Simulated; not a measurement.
# Cu4Ge2Cl6, revPBE: a self-consistent calculation at fixed positions

Program: an electronic-structure code (development build), plane waves with its own PAW datasets. The cell is a known structure type with other elements put in, at an estimated volume. It was generated, and needn't be a real material.

## Input

Lengths are in Å, energies in eV and positions fractional. Keys for the starting density, mixing and convergence are left out.

```yaml
crystal:
  lattice:
    - [6.771331, 0.0, 0.0]
    - [3.385666, -5.932104, 0.0]
    - [2.149987, 0.0, -6.421158]
  atoms:
    - { symbol: Cu, position: [0.91333, 0.17314, 0.50006] }
    - { symbol: Cu, position: [0.08647, 0.82686, 6.0e-05] }
    - { symbol: Cu, position: [0.26812, 0.49354, 0.49537] }
    - { symbol: Cu, position: [0.76166, 0.50646, 0.99537] }
    - { symbol: Ge, position: [0.61403, 0.82826, 0.47698] }
    - { symbol: Ge, position: [0.44229, 0.17174, 0.97698] }
    - { symbol: Cl, position: [0.3054, 0.1622, 0.35999] }
    - { symbol: Cl, position: [0.4676, 0.8378, 0.85999] }
    - { symbol: Cl, position: [0.63438, 0.50884, 0.36828] }
    - { symbol: Cl, position: [0.14322, 0.49116, 0.86828] }
    - { symbol: Cl, position: [0.9764, 0.8315, 0.37532] }
    - { symbol: Cl, position: [0.8079, 0.1685, 0.87532] }
kpoints:
  mp_grid: { grid: [3, 3, 3], shift: [0.0, 0.5, 0.0] }
magnetization:
  spin_polarized: false
scf:
  occupations: { method: fermi_dirac }
  lower_state_search: "off"
hamiltonian:
  pseudopotentials: { kind: paw }
  xc: revpbe
basis:
  ecutwfc: 420
```

## Result

- Free energy: -41604.9949 eV per cell, -3467.0829 eV per atom (its zero depends on the PAW datasets)
- Energy extrapolated to zero smearing: -41604.8875 eV per cell
- Valence electrons: 146
- k-points at the start of the run: 10
- Spin: not polarised

Electrons near each atom are the smooth valence density's integral over a sphere (radii in Å: Cu 1.40, Ge 1.40, Cl 1.28). The spheres may overlap, only waves up to 11 Å⁻¹ are summed, and the values aren't ionic charges.

| Atom | Electrons |
|---|---|
| Cu 1 | 18.31 |
| Cu 2 | 18.31 |
| Cu 3 | 18.31 |
| Cu 4 | 18.31 |
| Ge 5 | 12.84 |
| Ge 6 | 12.84 |
| Cl 7 | 6.32 |
| Cl 8 | 6.32 |
| Cl 9 | 6.34 |
| Cl 10 | 6.34 |
| Cl 11 | 6.34 |
| Cl 12 | 6.34 |

Long-wave Fourier components of the smooth valence density, as its integral over the cell times exp(-iG·r), in electrons:

| h k l | d, Å | Re | Im |
|---|---|---|---|
| 0 1 0 | 5.932 | -6.88 | 0.00 |
| 1 0 0 | 5.647 | 8.30 | 3.24 |
| 1 1 0 | 5.647 | 8.30 | 3.24 |
| 1 1 1 | 4.987 | -1.90 | -4.22 |
| 1 0 1 | 4.987 | 1.90 | 4.22 |
| 0 1 1 | 4.357 | 2.88 | 9.78 |
| 0 1 -1 | 4.357 | -2.88 | 9.78 |
| 1 1 -1 | 3.753 | -0.47 | -4.58 |
| 1 0 -1 | 3.753 | 0.47 | 4.58 |
| 1 2 0 | 3.367 | 1.08 | -0.23 |
| 1 -1 0 | 3.367 | 1.08 | -0.23 |
| 0 0 2 | 3.211 | 77.0 | 30.0 |
| 2 1 0 | 3.211 | 82.3 | 9.98 |
| 1 2 1 | 3.210 | 25.2 | 78.7 |

This state isn't known to be the ground state.
